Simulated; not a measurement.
# Ni2Ca3Zn2Sm4, r2SCAN: a self-consistent calculation at fixed positions

Program: an electronic-structure code (development build), plane waves with its own PAW datasets. The cell is a known structure type with other elements put in, at an estimated volume. It was generated, and needn't be a real material.

## Input

Lengths are in Å, energies in eV and positions fractional. Keys for the starting density, mixing and convergence are left out.

```yaml
crystal:
  lattice:
    - [4.357132, 0.0, 0.0]
    - [-2.178566, 3.773391, 0.0]
    - [0.0, 0.0, 15.773811]
  atoms:
    - { symbol: Ni, position: [0.3333, 0.6667, 0.1353] }
    - { symbol: Ni, position: [0.6667, 0.3333, 0.8647] }
    - { symbol: Ca, position: [0.0, 0.0, 0.0] }
    - { symbol: Zn, position: [0.3333, 0.6667, 0.5615] }
    - { symbol: Zn, position: [0.6667, 0.3333, 0.4385] }
    - { symbol: Sm, position: [0.3333, 0.6667, 0.8668] }
    - { symbol: Sm, position: [0.6667, 0.3333, 0.1332] }
    - { symbol: Ca, position: [0.0, 0.0, 0.2697] }
    - { symbol: Ca, position: [0.0, 0.0, 0.7303] }
    - { symbol: Sm, position: [0.3333, 0.6667, 0.3883] }
    - { symbol: Sm, position: [0.6667, 0.3333, 0.6117] }
kpoints:
  mp_grid: { grid: [5, 5, 2], shift: [0.0, 0.0, 0.0] }
magnetization:
  spin_polarized: false
scf:
  occupations: { method: fermi_dirac }
  lower_state_search: standard
hamiltonian:
  pseudopotentials: { kind: paw }
  xc: r2scan
basis:
  ecutwfc: 500
```

## Result

- Free energy: -56815.6790 eV per cell, -5165.0617 eV per atom (its zero depends on the PAW datasets)
- Energy extrapolated to zero smearing: -56815.3142 eV per cell
- Valence electrons: 154
- k-points at the start of the run: 26 (the crystal's symmetry wasn't imposed)
- Spin: not polarised

Electrons near each atom are the smooth valence density's integral over a sphere (radii in Å: Ni 1.38, Ca 1.40, Zn 1.40, Sm 1.40). The spheres may overlap, only waves up to 11 Å⁻¹ are summed, and the values aren't ionic charges.

| Atom | Electrons |
|---|---|
| Ni 1 | 17.79 |
| Ni 2 | 17.79 |
| Ca 3 | 8.49 |
| Zn 4 | 11.54 |
| Zn 5 | 11.54 |
| Sm 6 | 14.03 |
| Sm 7 | 14.03 |
| Ca 8 | 8.53 |
| Ca 9 | 8.53 |
| Sm 10 | 13.93 |
| Sm 11 | 13.93 |

Long-wave Fourier components of the smooth valence density, as its integral over the cell times exp(-iG·r), in electrons:

| h k l | d, Å | Re | Im |
|---|---|---|---|
| 0 0 1 | 15.774 | 5.99 | 0.00 |
| 0 0 2 | 7.887 | 5.24 | 0.00 |
| 0 0 3 | 5.258 | -29.7 | 0.00 |
| 0 0 4 | 3.943 | -51.7 | 0.00 |
| 0 1 0 | 3.773 | -25.8 | 0.00 |
| 1 0 0 | 3.773 | -25.8 | 0.00 |
| 1 -1 0 | 3.773 | -25.8 | 0.00 |
| 0 1 1 | 3.670 | 16.2 | 0.00 |
| 0 1 -1 | 3.670 | -6.96 | 0.00 |
| 1 0 1 | 3.670 | -6.96 | 0.00 |
| 1 0 -1 | 3.670 | 16.2 | 0.00 |
| 1 -1 1 | 3.670 | 16.2 | 0.00 |
| 1 -1 -1 | 3.670 | -6.95 | 0.00 |
| 0 1 2 | 3.404 | -8.18 | 0.00 |

This state isn't known to be the ground state.
